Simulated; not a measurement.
# Ga4Sb4, PBE: a self-consistent calculation at fixed positions

Program: an electronic-structure code (development build), plane waves with its own PAW datasets. The cell is strained, with displaced atoms. It was generated, and needn't be a real material.

## Input

Lengths are in Å, energies in eV and positions fractional. Keys for the starting density, mixing and convergence are left out.

```yaml
crystal:
  lattice:
    - [-6.038652, -0.010308, -0.024591]
    - [0.024591, -0.14908, 6.018374]
    - [-2.996722, 5.984408, 2.847811]
  atoms:
    - { symbol: Ga, position: [0.991098, 0.99632, 0.015159] }
    - { symbol: Ga, position: [0.485969, 0.495043, 0.008399] }
    - { symbol: Ga, position: [0.244666, 0.767938, 0.49491] }
    - { symbol: Ga, position: [0.747003, 0.233948, 0.50914] }
    - { symbol: Sb, position: [0.631138, 0.112867, 0.259806] }
    - { symbol: Sb, position: [0.133465, 0.627588, 0.246645] }
    - { symbol: Sb, position: [0.877245, 0.886956, 0.754486] }
    - { symbol: Sb, position: [0.382087, 0.369739, 0.748203] }
kpoints:
  mp_grid: { grid: [4, 4, 3], shift: [0.5, 0.5, 0.0] }
magnetization:
  spin_polarized: false
scf:
  occupations: { method: fermi_dirac }
  lower_state_search: "off"
hamiltonian:
  pseudopotentials: { kind: paw }
  xc: pbe
basis:
  ecutwfc: 420
```

## Result

- Free energy: -41070.5686 eV per cell, -5133.8211 eV per atom (its zero depends on the PAW datasets)
- Energy extrapolated to zero smearing: -41070.5653 eV per cell
- Valence electrons: 112
- k-points at the start of the run: 24
- Spin: not polarised

Electrons near each atom are the smooth valence density's integral over a sphere (radii in Å: Ga 1.40, Sb 1.40). The spheres may overlap, only waves up to 11 Å⁻¹ are summed, and the values aren't ionic charges.

| Atom | Electrons |
|---|---|
| Ga 1 | 12.22 |
| Ga 2 | 12.14 |
| Ga 3 | 12.15 |
| Ga 4 | 12.21 |
| Sb 5 | 13.33 |
| Sb 6 | 13.31 |
| Sb 7 | 13.30 |
| Sb 8 | 13.26 |

Long-wave Fourier components of the smooth valence density, as its integral over the cell times exp(-iG·r), in electrons:

| h k l | d, Å | Re | Im |
|---|---|---|---|
| 0 0 1 | 6.059 | -0.34 | -1.38 |
| 0 1 0 | 5.495 | 4.14 | -0.24 |
| 1 0 0 | 5.413 | -0.20 | -0.20 |
| 1 0 1 | 5.397 | -0.53 | -1.42 |
| 0 1 1 | 5.283 | -0.01 | 0.62 |
| 1 -1 0 | 4.279 | 0.15 | 1.79 |
| 1 1 1 | 4.243 | 0.07 | 0.87 |
| 1 -1 1 | 3.550 | 41.5 | 40.0 |
| 1 1 0 | 3.538 | 40.6 | 42.6 |
| 1 -1 -1 | 3.443 | 37.7 | -36.3 |
| 0 1 -1 | 3.432 | -4.71 | 0.99 |
| 1 1 2 | 3.416 | 36.3 | -40.3 |
| 1 0 -1 | 3.363 | 1.84 | -0.11 |
| 1 0 2 | 3.352 | 0.35 | -1.72 |

This state isn't known to be the ground state.
